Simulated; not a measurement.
# N4C2Tl2, r2SCAN: a self-consistent calculation at fixed positions

Program: an electronic-structure code (development build), plane waves with its own PAW datasets. The cell is a known structure type with other elements put in, then strained and with its atoms displaced. It was generated, and needn't be a real material.

## Input

Lengths are in Å, energies in eV and positions fractional. Keys for the starting density, mixing and convergence are left out.

```yaml
crystal:
  lattice:
    - [3.373696, 0.039609, 0.039347]
    - [1.645954, -3.530514, 0.110124]
    - [-0.123621, 0.275245, -10.509562]
  atoms:
    - { symbol: "N", position: [0.385776, 0.221613, 0.612669] }
    - { symbol: "N", position: [0.586672, 0.789405, 0.114042] }
    - { symbol: "N", position: [0.624791, 0.763181, 0.387359] }
    - { symbol: "N", position: [0.393639, 0.224259, 0.880947] }
    - { symbol: C, position: [0.389919, 0.250876, 0.739528] }
    - { symbol: C, position: [0.652341, 0.753557, 0.252048] }
    - { symbol: Tl, position: [0.997912, 0.013599, 0.009833] }
    - { symbol: Tl, position: [0.006064, 0.027381, 0.504919] }
kpoints:
  mp_grid: { grid: [6, 5, 2], shift: [0.5, 0.0, 0.0] }
magnetization:
  spin_polarized: false
scf:
  occupations: { method: fermi_dirac, width: 0.016 }
  lower_state_search: "off"
hamiltonian:
  pseudopotentials: { kind: paw }
  xc: r2scan
basis:
  ecutwfc: 500
```

## Result

- Free energy: -24950.4728 eV per cell, -3118.8091 eV per atom (its zero depends on the PAW datasets)
- Energy extrapolated to zero smearing: -24950.4714 eV per cell
- Valence electrons: 54
- k-points at the start of the run: 30
- Spin: not polarised

Electrons near each atom are the smooth valence density's integral over a sphere (radii in Å: N 1.02, C 1.06, Tl 1.40). The spheres may overlap, only waves up to 11 Å⁻¹ are summed, and the values aren't ionic charges.

| Atom | Electrons |
|---|---|
| N 1 | 5.22 |
| N 2 | 4.93 |
| N 3 | 4.94 |
| N 4 | 4.81 |
| C 5 | 4.19 |
| C 6 | 4.01 |
| Tl 7 | 11.38 |
| Tl 8 | 11.50 |

Long-wave Fourier components of the smooth valence density, as its integral over the cell times exp(-iG·r), in electrons:

| h k l | d, Å | Re | Im |
|---|---|---|---|
| 0 0 1 | 10.497 | -0.43 | -0.27 |
| 0 0 2 | 5.248 | 16.2 | -2.10 |
| 0 1 0 | 3.546 | 18.4 | -2.10 |
| 0 0 3 | 3.499 | -0.03 | -0.89 |
| 0 1 -1 | 3.414 | -14.0 | 1.05 |
| 0 1 1 | 3.308 | 14.6 | 0.52 |
| 1 0 0 | 3.075 | 0.58 | 0.05 |
| 1 1 0 | 3.017 | 0.49 | -1.61 |
| 0 1 -2 | 3.012 | 14.5 | 0.29 |
| 1 0 1 | 2.951 | 8.25 | -0.55 |
| 1 0 -1 | 2.950 | -8.67 | 0.77 |
| 1 1 -1 | 2.934 | 9.02 | 0.69 |
| 0 1 2 | 2.870 | 12.7 | -3.31 |
| 1 1 1 | 2.867 | -7.69 | 0.74 |

This state isn't known to be the ground state.
